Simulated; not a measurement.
# La2B3C4, r2SCAN: a self-consistent calculation at fixed positions

Program: an electronic-structure code (development build), plane waves with its own PAW datasets. The cell is a crystal's, with a point defect. It was generated, and needn't be a real material.

## Input

Lengths are in Å, energies in eV and positions fractional. Keys for the starting density, mixing and convergence are left out.

```yaml
crystal:
  lattice:
    - [5.615695, -0.020624, 0.005713]
    - [-0.020624, 5.47345, 0.032804]
    - [0.004187, 0.02404, 4.058426]
  atoms:
    - { symbol: La, position: [0.003241, 0.997345, 0.005098] }
    - { symbol: La, position: [0.485842, 0.478359, 0.035407] }
    - { symbol: B, position: [0.371277, 0.85579, 0.493339] }
    - { symbol: B, position: [0.127967, 0.362251, 0.522153] }
    - { symbol: B, position: [0.862691, 0.633722, 0.498164] }
    - { symbol: C, position: [0.158573, 0.679892, 0.499429] }
    - { symbol: C, position: [0.360205, 0.15184, 0.494035] }
    - { symbol: C, position: [0.821541, 0.34836, 0.488239] }
    - { symbol: C, position: [0.662572, 0.841067, 0.496446] }
kpoints:
  mp_grid: { grid: [3, 4, 5], shift: [0.5, 0.0, 0.5] }
magnetization:
  spin_polarized: false
scf:
  occupations: { method: fermi_dirac, width: 0.0726 }
  lower_state_search: "off"
hamiltonian:
  pseudopotentials: { kind: paw }
  xc: r2scan
basis:
  ecutwfc: 500
```

## Result

- Free energy: -14004.9334 eV per cell, -1556.1037 eV per atom (its zero depends on the PAW datasets)
- Energy extrapolated to zero smearing: -14004.9067 eV per cell
- Valence electrons: 47
- k-points at the start of the run: 31
- Spin: not polarised

Electrons near each atom are the smooth valence density's integral over a sphere (radii in Å: La 1.40, B 1.15, C 1.06). The spheres may overlap, only waves up to 11 Å⁻¹ are summed, and the values aren't ionic charges.

| Atom | Electrons |
|---|---|
| La 1 | 8.17 |
| La 2 | 8.19 |
| B 3 | 3.62 |
| B 4 | 3.11 |
| B 5 | 3.54 |
| C 6 | 4.13 |
| C 7 | 3.77 |
| C 8 | 3.83 |
| C 9 | 3.84 |

Long-wave Fourier components of the smooth valence density, as its integral over the cell times exp(-iG·r), in electrons:

| h k l | d, Å | Re | Im |
|---|---|---|---|
| 1 0 0 | 5.616 | 0.89 | -1.90 |
| 0 1 0 | 5.473 | -1.14 | 1.20 |
| 0 0 1 | 4.058 | -6.30 | -1.83 |
| 1 -1 0 | 3.934 | 6.39 | -1.41 |
| 1 1 0 | 3.905 | 5.11 | -0.49 |
| 1 0 1 | 3.292 | -0.17 | 1.17 |
| 1 0 -1 | 3.286 | -0.54 | -0.95 |
| 0 1 1 | 3.279 | 0.75 | -1.24 |
| 0 1 -1 | 3.241 | 0.97 | -2.72 |
| 1 -1 -1 | 2.835 | 11.3 | 1.15 |
| 1 1 1 | 2.828 | 11.3 | 0.83 |
| 1 -1 1 | 2.815 | 10.6 | -0.27 |
| 2 0 0 | 2.808 | 2.82 | 1.56 |
| 1 1 -1 | 2.800 | 11.1 | 2.79 |

This state isn't known to be the ground state.
